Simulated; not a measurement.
# Rh5B4Eu2, revPBE: a self-consistent calculation at fixed positions

Program: an electronic-structure code (development build), plane waves with its own PAW datasets. The cell matches entry 1511735 of the Crystallography Open Database, at 1.002 times its volume per atom.

## Input

Lengths are in Å, energies in eV and positions fractional. Keys for the starting density, mixing and convergence are left out.

```yaml
crystal:
  lattice:
    - [-5.495445, 0.0, 0.0]
    - [2.747723, 0.0, 5.622025]
    - [2.747723, 4.96011, 0.0]
  atoms:
    - { symbol: Rh, position: [0.5, 0.0, 0.0] }
    - { symbol: B, position: [0.468, 0.26, 0.676] }
    - { symbol: B, position: [0.792, 0.26, 0.324] }
    - { symbol: B, position: [0.532, 0.74, 0.324] }
    - { symbol: B, position: [0.208, 0.74, 0.676] }
    - { symbol: Rh, position: [0.25, 0.5, 0.5] }
    - { symbol: Rh, position: [0.75, 0.5, 0.5] }
    - { symbol: Eu, position: [0.14271, 0.28542, 0.0] }
    - { symbol: Eu, position: [0.85729, 0.71458, 0.0] }
    - { symbol: Rh, position: [0.0, 0.0, 0.5] }
    - { symbol: Rh, position: [0.5, 0.0, 0.5] }
kpoints:
  mp_grid: { grid: [4, 3, 4], shift: [0.0, 0.5, 0.0] }
magnetization:
  spin_polarized: false
scf:
  occupations: { method: gaussian, width: 0.0157 }
  lower_state_search: "off"
hamiltonian:
  pseudopotentials: { kind: paw }
  xc: revpbe
basis:
  ecutwfc: 420
```

## Result

- Free energy: -50209.5535 eV per cell, -4564.5049 eV per atom (its zero depends on the PAW datasets)
- Energy extrapolated to zero smearing: -50209.5504 eV per cell
- Valence electrons: 131
- k-points at the start of the run: 17
- Spin: not polarised

Electrons near each atom are the smooth valence density's integral over a sphere (radii in Å: Rh 1.40, B 1.15, Eu 1.40). The spheres may overlap, only waves up to 11 Å⁻¹ are summed, and the values aren't ionic charges.

| Atom | Electrons |
|---|---|
| Rh 1 | 16.58 |
| B 2 | 3.05 |
| B 3 | 3.05 |
| B 4 | 3.05 |
| B 5 | 3.05 |
| Rh 6 | 16.78 |
| Rh 7 | 16.78 |
| Eu 8 | 14.78 |
| Eu 9 | 14.78 |
| Rh 10 | 16.62 |
| Rh 11 | 16.62 |

Long-wave Fourier components of the smooth valence density, as its integral over the cell times exp(-iG·r), in electrons:

| h k l | d, Å | Re | Im |
|---|---|---|---|
| 0 1 0 | 5.622 | 8.02 | 0.00 |
| 0 0 1 | 4.960 | -19.9 | 0.00 |
| 1 -1 -1 | 4.420 | -0.83 | 0.00 |
| 1 0 0 | 4.420 | -0.83 | 0.00 |
| 1 0 -1 | 4.420 | -0.83 | 0.00 |
| 1 -1 0 | 4.420 | -0.83 | 0.00 |
| 0 1 1 | 3.719 | 7.66 | 0.00 |
| 0 1 -1 | 3.719 | 7.66 | 0.00 |
| 1 1 0 | 2.956 | -25.4 | 0.00 |
| 1 1 -1 | 2.956 | -25.4 | 0.00 |
| 1 -2 0 | 2.956 | -25.4 | 0.00 |
| 1 -2 -1 | 2.956 | -25.4 | 0.00 |
| 0 2 0 | 2.811 | 29.2 | 0.00 |
| 2 -1 -1 | 2.748 | -7.42 | 0.00 |

A later search on this cell and these settings reached a state 9.1 meV per atom lower, so the state above isn't the ground state.
